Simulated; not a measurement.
# O8Mg2Na4Ge2, a composed functional: a self-consistent calculation at fixed positions

Program: an electronic-structure code (development build), plane waves with its own PAW datasets. The cell is a known structure type with other elements put in, then strained and with its atoms displaced. It was generated, and needn't be a real material.

## Input

Lengths are in Å, energies in eV and positions fractional. Keys for the starting density, mixing and convergence are left out.

```yaml
crystal:
  lattice:
    - [7.086766, -0.033859, -0.000113]
    - [-0.02647, 5.560139, 0.001602]
    - [0.002693, 0.001523, 5.326466]
  atoms:
    - { symbol: O, position: [0.714651, 0.609685, 0.436883] }
    - { symbol: O, position: [0.215867, 0.404143, 0.931891] }
    - { symbol: O, position: [0.27836, 0.722803, 0.309745] }
    - { symbol: O, position: [0.776704, 0.284364, 0.807134] }
    - { symbol: Mg, position: [0.999446, 0.181255, 0.002799] }
    - { symbol: Mg, position: [0.50078, 0.822449, 0.496254] }
    - { symbol: O, position: [0.931853, 0.214378, 0.352216] }
    - { symbol: O, position: [0.436089, 0.793601, 0.865389] }
    - { symbol: O, position: [0.556248, 0.15351, 0.425759] }
    - { symbol: O, position: [0.061523, 0.845182, 0.92955] }
    - { symbol: Na, position: [0.496673, 0.183835, 0.996123] }
    - { symbol: Na, position: [0.992261, 0.816979, 0.492497] }
    - { symbol: Na, position: [0.752029, 0.673196, 0.989508] }
    - { symbol: Na, position: [0.249217, 0.326319, 0.480756] }
    - { symbol: Ge, position: [0.247139, 0.682765, 0.007544] }
    - { symbol: Ge, position: [0.744252, 0.314193, 0.497312] }
kpoints:
  mp_grid: { grid: [3, 3, 4], shift: [0.0, 0.0, 0.0] }
magnetization:
  spin_polarized: false
scf:
  occupations: { method: tetrahedron }
  lower_state_search: "off"
hamiltonian:
  pseudopotentials: { kind: paw }
  xc: { exchange: { slater: 0.49, pbe: 0.51 }, correlation: pbe }
basis:
  ecutwfc: 420
```

## Result

- Free energy: -22646.0243 eV per cell, -1415.3765 eV per atom (its zero depends on the PAW datasets)
- Valence electrons: 132
- k-points at the start of the run: 19
- Spin: not polarised

Electrons near each atom are the smooth valence density's integral over a sphere (radii in Å: O 0.95, Mg 1.40, Na 1.40, Ge 1.40). The spheres may overlap, only waves up to 11 Å⁻¹ are summed, and the values aren't ionic charges.

| Atom | Electrons |
|---|---|
| O 1 | 5.80 |
| O 2 | 5.87 |
| O 3 | 5.86 |
| O 4 | 5.82 |
| Mg 5 | 9.86 |
| Mg 6 | 9.93 |
| O 7 | 5.86 |
| O 8 | 5.83 |
| O 9 | 5.87 |
| O 10 | 5.84 |
| Na 11 | 8.46 |
| Na 12 | 8.43 |
| Na 13 | 8.35 |
| Na 14 | 8.34 |
| Ge 15 | 16.81 |
| Ge 16 | 16.46 |

Long-wave Fourier components of the smooth valence density, as the integral over the cell of the density times exp(-iG·r), in electrons:

| h k l | d, Å | Re | Im |
|---|---|---|---|
| 1 0 0 | 7.087 | -0.34 | 0.26 |
| 0 1 0 | 5.560 | -5.16 | 0.24 |
| 0 0 1 | 5.327 | 0.33 | -1.92 |
| 1 -1 0 | 4.395 | -18.8 | 5.00 |
| 1 1 0 | 4.354 | 17.7 | -4.63 |
| 1 0 1 | 4.259 | 5.05 | -20.9 |
| 1 0 -1 | 4.257 | 9.74 | -18.7 |
| 0 1 1 | 3.847 | -0.35 | 9.43 |
| 0 1 -1 | 3.845 | -0.50 | 9.72 |
| 2 0 0 | 3.543 | -9.66 | -0.20 |
| 1 -1 -1 | 3.390 | 0.08 | 5.81 |
| 1 -1 1 | 3.390 | 2.92 | 5.34 |
| 1 1 1 | 3.372 | 3.32 | 4.07 |
| 1 1 -1 | 3.370 | 1.84 | 6.05 |

This state isn't known to be the ground state.
